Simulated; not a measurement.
# Ge4Se4, r2SCAN: a self-consistent calculation at fixed positions

Program: an electronic-structure code (development build), plane waves with its own PAW datasets. The cell is a known structure type with other elements put in, at an estimated volume. It was generated, and needn't be a real material.

## Input

Lengths are in Å, energies in eV and positions fractional. Keys for the starting density, mixing and convergence are left out.

```yaml
crystal:
  lattice:
    - [6.92234, 0.0, 0.0]
    - [0.0, 3.686998, 0.0]
    - [0.0, 0.0, 5.352625]
  atoms:
    - { symbol: Ge, position: [0.0703, 0.25, 0.8267] }
    - { symbol: Ge, position: [0.4297, 0.75, 0.3267] }
    - { symbol: Ge, position: [0.5703, 0.25, 0.6733] }
    - { symbol: Ge, position: [0.9297, 0.75, 0.1733] }
    - { symbol: Se, position: [0.1716, 0.25, 0.37428] }
    - { symbol: Se, position: [0.3284, 0.75, 0.87428] }
    - { symbol: Se, position: [0.6716, 0.25, 0.12572] }
    - { symbol: Se, position: [0.8284, 0.75, 0.62572] }
kpoints:
  mp_grid: { grid: [3, 5, 4], shift: [0.0, 0.0, 0.5] }
magnetization:
  spin_polarized: false
scf:
  occupations: { method: methfessel_paxton, width: 0.0193 }
  lower_state_search: "off"
hamiltonian:
  pseudopotentials: { kind: paw }
  xc: r2scan
basis:
  ecutwfc: 500
```

## Result

- Free energy: -39122.6513 eV per cell, -4890.3314 eV per atom (its zero depends on the PAW datasets)
- Energy extrapolated to zero smearing: -39122.6513 eV per cell
- Valence electrons: 120
- k-points at the start of the run: 12
- Spin: not polarised

Electrons near each atom are the smooth valence density's integral over a sphere (radii in Å: Ge 1.40, Se 1.40). The spheres may overlap, only waves up to 11 Å⁻¹ are summed, and the values aren't ionic charges.

| Atom | Electrons |
|---|---|
| Ge 1 | 12.96 |
| Ge 2 | 12.96 |
| Ge 3 | 12.96 |
| Ge 4 | 12.96 |
| Se 5 | 15.29 |
| Se 6 | 15.29 |
| Se 7 | 15.29 |
| Se 8 | 15.29 |

Long-wave Fourier components of the smooth valence density, as its integral over the cell times exp(-iG·r), in electrons:

| h k l | d, Å | Re | Im |
|---|---|---|---|
| 1 0 1 | 4.234 | 1.75 | 0.00 |
| 1 0 -1 | 4.234 | 1.75 | 0.00 |
| 2 0 0 | 3.461 | 0.23 | 0.00 |
| 0 1 1 | 3.036 | 3.07 | 0.00 |
| 0 1 -1 | 3.036 | -3.07 | 0.00 |
| 2 0 1 | 2.906 | 0.55 | 0.00 |
| 2 0 -1 | 2.906 | -0.55 | 0.00 |
| 1 1 1 | 2.781 | 18.5 | 0.00 |
| 1 1 -1 | 2.781 | 18.5 | 0.00 |
| 1 -1 1 | 2.781 | -18.5 | 0.00 |
| 1 -1 -1 | 2.781 | -18.5 | 0.00 |
| 0 0 2 | 2.676 | -20.7 | 0.00 |
| 2 1 0 | 2.523 | -58.8 | 0.00 |
| 2 -1 0 | 2.523 | 58.8 | 0.00 |

This state isn't known to be the ground state.
